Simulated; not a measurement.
# Yb2S4Na2, PBE +U: a self-consistent calculation at fixed positions

Program: an electronic-structure code (development build), plane waves with its own PAW datasets. The cell is strained, with displaced atoms. It was generated, and needn't be a real material.

## Input

Lengths are in Å, energies in eV and positions fractional. Keys for the starting density, mixing and convergence are left out.

```yaml
crystal:
  lattice:
    - [6.027103, 3.504905, -0.094887]
    - [-1.989452, 3.470987, 0.016651]
    - [1.91499, 1.146428, 6.529118]
  atoms:
    - { symbol: Yb, position: [0.015628, 0.981869, 0.004264], spin: 1.0 }
    - { symbol: Yb, position: [0.501624, 0.46018, 0.980822], spin: 1.0 }
    - { symbol: S, position: [0.235891, 0.499265, 0.765158], spin: 0.0 }
    - { symbol: S, position: [0.732056, 0.972915, 0.812652], spin: 0.0 }
    - { symbol: S, position: [0.250684, 0.989171, 0.232959], spin: 0.0 }
    - { symbol: S, position: [0.734095, 0.559055, 0.225789], spin: 0.0 }
    - { symbol: Na, position: [0.017743, 0.489385, 0.508898], spin: 0.0 }
    - { symbol: Na, position: [0.508868, 0.016449, 0.500009], spin: 0.0 }
kpoints:
  mp_grid: { grid: [3, 5, 3], shift: [0.0, 0.0, 0.0] }
magnetization:
  spin_polarized: true
scf:
  occupations: { method: fermi_dirac }
hamiltonian:
  pseudopotentials: { kind: paw }
  xc: pbe
  hubbard:
    projectors: all-electron-ortho-atomic
    sites: [{ species: Yb, l: f, u_eff: 4.55 }]
    double_counting: amf
total_charge: 2
basis:
  ecutwfc: 420
```

## Result

- Free energy: -34197.7408 eV per cell, -4274.7176 eV per atom (its zero depends on the PAW datasets)
- Energy extrapolated to zero smearing: -34197.6395 eV per cell
- Valence electrons: 88
- k-points at the start of the run: 23
- Spin: collinear
- Total spin moment of the cell: about 1.2 μB

Electrons near each atom are the smooth valence density's integral over a sphere (radii in Å: Yb 1.40, S 1.32, Na 1.40). The spheres may overlap, only waves up to 11 Å⁻¹ are summed, and the values aren't ionic charges. The spin moments are the program's own, from other spheres that don't overlap.

| Atom | Electrons | Spin moment, μB |
|---|---|---|
| Yb 1 | 21.74 | 0.98 |
| Yb 2 | 21.77 | 0.98 |
| S 3 | 5.23 | -0.07 |
| S 4 | 5.26 | -0.16 |
| S 5 | 5.18 | -0.08 |
| S 6 | 5.12 | -0.23 |
| Na 7 | 8.20 | 0.00 |
| Na 8 | 8.20 | 0.00 |

Long-wave Fourier components of the smooth valence density, as its integral over the cell times exp(-iG·r), in electrons:

| h k l | d, Å | Re | Im |
|---|---|---|---|
| 1 0 0 | 6.628 | -0.81 | -2.47 |
| 0 0 1 | 6.559 | 30.3 | 2.15 |
| 1 0 1 | 5.614 | 0.13 | -1.96 |
| 1 0 -1 | 4.072 | -0.34 | 2.06 |
| 0 1 0 | 4.000 | 0.65 | -1.43 |
| 1 1 0 | 3.430 | 18.5 | 5.90 |
| 0 1 1 | 3.428 | 2.85 | -4.16 |
| 1 -1 0 | 3.420 | 21.0 | -6.87 |
| 2 0 1 | 3.415 | 18.8 | 0.36 |
| 0 1 -1 | 3.402 | -0.13 | 2.70 |
| 1 0 2 | 3.387 | -1.03 | -6.88 |
| 2 0 0 | 3.314 | 35.4 | -7.84 |
| 0 0 2 | 3.279 | 36.4 | 3.61 |
| 1 1 1 | 3.274 | 34.6 | 4.21 |

This state isn't known to be the ground state.
